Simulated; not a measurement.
# Mn2Cl4, a composed functional: a self-consistent calculation at fixed positions

Program: an electronic-structure code (development build), plane waves with its own PAW datasets. The cell is a known structure type with other elements put in, at an estimated volume. It was generated, and needn't be a real material.

## Input

Lengths are in Å, energies in eV and positions fractional. Keys for the starting density, mixing and convergence are left out.

```yaml
crystal:
  lattice:
    - [0.0, 5.10597763, 0.0]
    - [5.10597763, 0.0, 0.0]
    - [2.55298882, 2.55298882, -6.34027366]
  atoms:
    - { symbol: Mn, position: [0.125, 0.875, 0.25], spin: 4.5 }
    - { symbol: Mn, position: [0.875, 0.125, 0.75], spin: 4.5 }
    - { symbol: Cl, position: [0.9118, 0.6618, 0.6764], spin: 0.0 }
    - { symbol: Cl, position: [0.6618, 0.9118, 0.1764], spin: 0.0 }
    - { symbol: Cl, position: [0.0882, 0.3382, 0.3236], spin: 0.0 }
    - { symbol: Cl, position: [0.3382, 0.0882, 0.8236], spin: 0.0 }
kpoints:
  mp_grid: { grid: [4, 4, 3], shift: [0, 0, 0] }
magnetization:
  spin_polarized: true
scf:
  occupations: { method: fermi_dirac, width: 0.0139 }
hamiltonian:
  pseudopotentials: { kind: paw }
  xc:
    exchange: pbe
    correlation: pbe
    exx: [{ coeff: 0.17, omega: 0.939 }, { coeff: 0.125 }]
total_charge: -2
basis:
  ecutwfc: 420
```

## Result

- Free energy: -12112.2411 eV per cell, -2018.7069 eV per atom (its zero depends on the PAW datasets)
- Energy extrapolated to zero smearing: -12112.2411 eV per cell
- Valence electrons: 60
- k-points at the start of the run: 17
- Spin: collinear
- Total spin moment of the cell: about 8.0 μB

Electrons near each atom are the smooth valence density's integral over a sphere (radii in Å: Mn 1.40, Cl 1.28). The spheres may overlap, only waves up to 11 Å⁻¹ are summed, and the values aren't ionic charges. The spin moments are the program's own, from other spheres that don't overlap.

| Atom | Electrons | Spin moment, μB |
|---|---|---|
| Mn 1 | 14.14 | 3.64 |
| Mn 2 | 14.14 | 3.64 |
| Cl 3 | 6.32 | 0.04 |
| Cl 4 | 6.32 | 0.04 |
| Cl 5 | 6.32 | 0.04 |
| Cl 6 | 6.32 | 0.04 |

Long-wave Fourier components of the smooth valence density, as its integral over the cell times exp(-iG·r), in electrons:

| h k l | d, Å | Re | Im |
|---|---|---|---|
| 0 1 1 | 4.736 | 21.5 | 0.00 |
| 1 0 1 | 4.736 | -21.5 | 0.00 |
| 0 1 0 | 4.736 | 21.5 | 0.00 |
| 1 0 0 | 4.736 | 21.5 | 0.00 |
| 0 1 2 | 3.256 | -8.35 | 0.00 |
| 0 1 -1 | 3.256 | -8.35 | 0.00 |
| 1 0 2 | 3.256 | -8.35 | 0.00 |
| 1 0 -1 | 3.256 | 8.35 | 0.00 |
| 0 0 2 | 3.170 | -30.8 | 0.00 |
| 1 1 0 | 3.137 | 8.18 | 0.00 |
| 1 1 2 | 3.137 | -8.18 | 0.00 |
| 1 -1 1 | 3.137 | -7.93 | 0.00 |
| 1 -1 -1 | 3.137 | 7.93 | 0.00 |
| 0 2 1 | 2.553 | 29.8 | 0.00 |

This state isn't known to be the ground state.
